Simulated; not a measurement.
# O8TaRb3, r2SCAN: a self-consistent calculation at fixed positions

Program: an electronic-structure code (development build), plane waves with its own PAW datasets. The cell is a slab in vacuum. It was generated, and needn't be a real material.

## Input

Lengths are in Å, energies in eV and positions fractional. Keys for the starting density, mixing and convergence are left out.

```yaml
crystal:
  lattice:
    - [6.328512, 0.0, 0.0]
    - [-1.288261, 6.24997, 0.0]
    - [0.0, 0.0, 20.72255915]
  atoms:
    - { symbol: O, position: [0.287253, 0.257203, 0.410181] }
    - { symbol: O, position: [0.238946, 0.504541, 0.58587126] }
    - { symbol: O, position: [0.788975, 0.788747, 0.51881464] }
    - { symbol: O, position: [0.51737, 0.250099, 0.58876654] }
    - { symbol: Ta, position: [0.580195, 0.573717, 0.58740495] }
    - { symbol: Rb, position: [0.056541, 0.059535, 0.5873745] }
    - { symbol: O, position: [0.117735, 0.128957, 0.44913944] }
    - { symbol: O, position: [0.318589, 0.719025, 0.589819] }
    - { symbol: O, position: [0.625104, 0.630549, 0.48340546] }
    - { symbol: O, position: [0.734059, 0.29941, 0.58607117] }
    - { symbol: Rb, position: [0.57228, 0.076968, 0.46268182] }
    - { symbol: Rb, position: [0.071865, 0.565481, 0.46696383] }
kpoints:
  mp_grid: { grid: [3, 3, 1], shift: [0.5, 0.0, 0.0] }
magnetization:
  spin_polarized: false
scf:
  occupations: { method: fermi_dirac }
  lower_state_search: "off"
hamiltonian:
  pseudopotentials: { kind: paw }
  xc: r2scan
efield:
  axis: 3
  dipole_correction: true
basis:
  ecutwfc: 500
```

## Result

- Free energy: -24316.6726 eV per cell, -2026.3894 eV per atom (its zero depends on the PAW datasets)
- Energy extrapolated to zero smearing: -24316.5108 eV per cell
- Valence electrons: 88
- k-points at the start of the run: 5
- Spin: not polarised

Electrons near each atom are the smooth valence density's integral over a sphere (radii in Å: O 0.95, Ta 1.40, Rb 1.40). The spheres may overlap, only waves up to 11 Å⁻¹ are summed, and the values aren't ionic charges.

| Atom | Electrons |
|---|---|
| O 1 | 5.57 |
| O 2 | 5.84 |
| O 3 | 5.67 |
| O 4 | 5.89 |
| Ta 5 | 11.20 |
| Rb 6 | 7.48 |
| O 7 | 5.57 |
| O 8 | 5.85 |
| O 9 | 5.61 |
| O 10 | 5.86 |
| Rb 11 | 7.49 |
| Rb 12 | 7.48 |

Long-wave Fourier components of the smooth valence density, as the integral over the cell of the density times exp(-iG·r), in electrons:

| h k l | d, Å | Re | Im |
|---|---|---|---|
| 0 0 1 | 20.723 | -78.5 | 14.8 |
| 0 0 2 | 10.361 | 53.6 | -23.2 |
| 0 0 3 | 6.907 | -22.0 | 21.8 |
| 0 1 0 | 6.250 | -10.2 | -4.00 |
| 1 0 0 | 6.198 | -10.3 | -1.90 |
| 0 1 1 | 5.984 | 5.53 | -3.92 |
| 0 1 -1 | 5.984 | 11.8 | 8.88 |
| 1 0 1 | 5.938 | 5.27 | -4.81 |
| 1 0 -1 | 5.938 | 11.8 | 6.00 |
| 0 1 2 | 5.352 | 0.66 | 12.3 |
| 0 1 -2 | 5.352 | -10.1 | -9.15 |
| 1 0 2 | 5.319 | 1.53 | 11.9 |
| 1 0 -2 | 5.319 | -9.75 | -6.16 |
| 0 0 4 | 5.181 | -6.03 | -11.4 |

This state isn't known to be the ground state.
